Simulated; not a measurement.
# RhHf7O16, r2SCAN: a self-consistent calculation at fixed positions

Program: an electronic-structure code (development build), plane waves with its own PAW datasets. The cell is a crystal's, with a point defect. It was generated, and needn't be a real material.

## Input

Lengths are in Å, energies in eV and positions fractional. Keys for the starting density, mixing and convergence are left out.

```yaml
crystal:
  lattice:
    - [0.0, 5.07831295, 5.07831295]
    - [5.07831295, 0.0, 5.07831295]
    - [5.07831295, 5.07831295, 0.0]
  atoms:
    - { symbol: Rh, position: [0.0, 0.0, 0.0], spin: 5.0 }
    - { symbol: Hf, position: [0.0, 0.0, 0.5] }
    - { symbol: Hf, position: [0.0, 0.5, 0.0] }
    - { symbol: Hf, position: [0.0, 0.5, 0.5] }
    - { symbol: Hf, position: [0.5, 0.0, 0.0] }
    - { symbol: Hf, position: [0.5, 0.0, 0.5] }
    - { symbol: Hf, position: [0.5, 0.5, 0.0] }
    - { symbol: Hf, position: [0.5, 0.5, 0.5] }
    - { symbol: O, position: [0.123565097, 0.123565097, 0.123565097] }
    - { symbol: O, position: [0.123565097, 0.123565097, 0.629304709] }
    - { symbol: O, position: [0.123565097, 0.629304709, 0.123565097] }
    - { symbol: O, position: [0.125, 0.625, 0.625] }
    - { symbol: O, position: [0.629304709, 0.123565097, 0.123565097] }
    - { symbol: O, position: [0.625, 0.125, 0.625] }
    - { symbol: O, position: [0.625, 0.625, 0.125] }
    - { symbol: O, position: [0.625, 0.625, 0.625] }
    - { symbol: O, position: [0.375, 0.375, 0.375] }
    - { symbol: O, position: [0.375, 0.375, 0.875] }
    - { symbol: O, position: [0.375, 0.875, 0.375] }
    - { symbol: O, position: [0.370695291, 0.876434903, 0.876434903] }
    - { symbol: O, position: [0.875, 0.375, 0.375] }
    - { symbol: O, position: [0.876434903, 0.370695291, 0.876434903] }
    - { symbol: O, position: [0.876434903, 0.876434903, 0.370695291] }
    - { symbol: O, position: [0.876434903, 0.876434903, 0.876434903] }
kpoints:
  mp_grid: { grid: [3, 3, 3], shift: [0.0, 0.0, 0.0] }
magnetization:
  spin_polarized: true
scf:
  occupations: { method: fermi_dirac, width: 0.0869 }
hamiltonian:
  pseudopotentials: { kind: paw }
  xc: r2scan
basis:
  ecutwfc: 500
```

## Result

- Free energy: -125680.9333 eV per cell, -5236.7056 eV per atom (its zero depends on the PAW datasets)
- Energy extrapolated to zero smearing: -125680.8639 eV per cell
- Valence electrons: 295
- k-points at the start of the run: 4
- Spin: collinear

Electrons near each atom are the smooth valence density's integral over a sphere (radii in Å: Rh 1.40, Hf 1.40, O 0.95). The spheres may overlap, only waves up to 11 Å⁻¹ are summed, and the values aren't ionic charges. The spin moments are the program's own, from other spheres that don't overlap.

| Atom | Electrons | Spin moment, μB |
|---|---|---|
| Rh 1 | 16.07 | 0.72 |
| Hf 2 | 24.06 | 0.00 |
| Hf 3 | 24.06 | 0.00 |
| Hf 4 | 24.06 | 0.00 |
| Hf 5 | 24.06 | 0.00 |
| Hf 6 | 24.06 | 0.00 |
| Hf 7 | 24.06 | 0.00 |
| Hf 8 | 24.06 | 0.00 |
| O 9 | 5.78 | 0.02 |
| O 10 | 5.78 | 0.02 |
| O 11 | 5.78 | 0.02 |
| O 12 | 5.85 | 0.00 |
| O 13 | 5.78 | 0.02 |
| O 14 | 5.85 | 0.00 |
| O 15 | 5.85 | 0.00 |
| O 16 | 5.85 | 0.00 |
| O 17 | 5.85 | 0.00 |
| O 18 | 5.85 | 0.00 |
| O 19 | 5.85 | 0.00 |
| O 20 | 5.78 | 0.02 |
| O 21 | 5.85 | 0.00 |
| O 22 | 5.78 | 0.02 |
| O 23 | 5.78 | 0.02 |
| O 24 | 5.78 | 0.02 |

Long-wave Fourier components of the smooth valence density, as its integral over the cell times exp(-iG·r), in electrons:

| h k l | d, Å | Re | Im |
|---|---|---|---|
| 0 0 1 | 5.864 | -7.65 | 0.00 |
| 0 1 0 | 5.864 | -7.65 | 0.00 |
| 1 0 0 | 5.864 | -7.65 | 0.00 |
| 1 1 1 | 5.864 | -7.65 | 0.00 |
| 0 1 1 | 5.078 | -7.05 | 0.00 |
| 1 0 1 | 5.078 | -7.05 | 0.00 |
| 1 1 0 | 5.078 | -7.05 | 0.00 |
| 0 1 -1 | 3.591 | -7.28 | 0.00 |
| 1 0 -1 | 3.591 | -7.28 | 0.00 |
| 1 1 2 | 3.591 | -7.28 | 0.00 |
| 1 -1 0 | 3.591 | -7.28 | 0.00 |
| 1 2 1 | 3.591 | -7.28 | 0.00 |
| 2 1 1 | 3.591 | -7.28 | 0.00 |
| 0 1 2 | 3.062 | -6.67 | 0.00 |

This state isn't known to be the ground state.
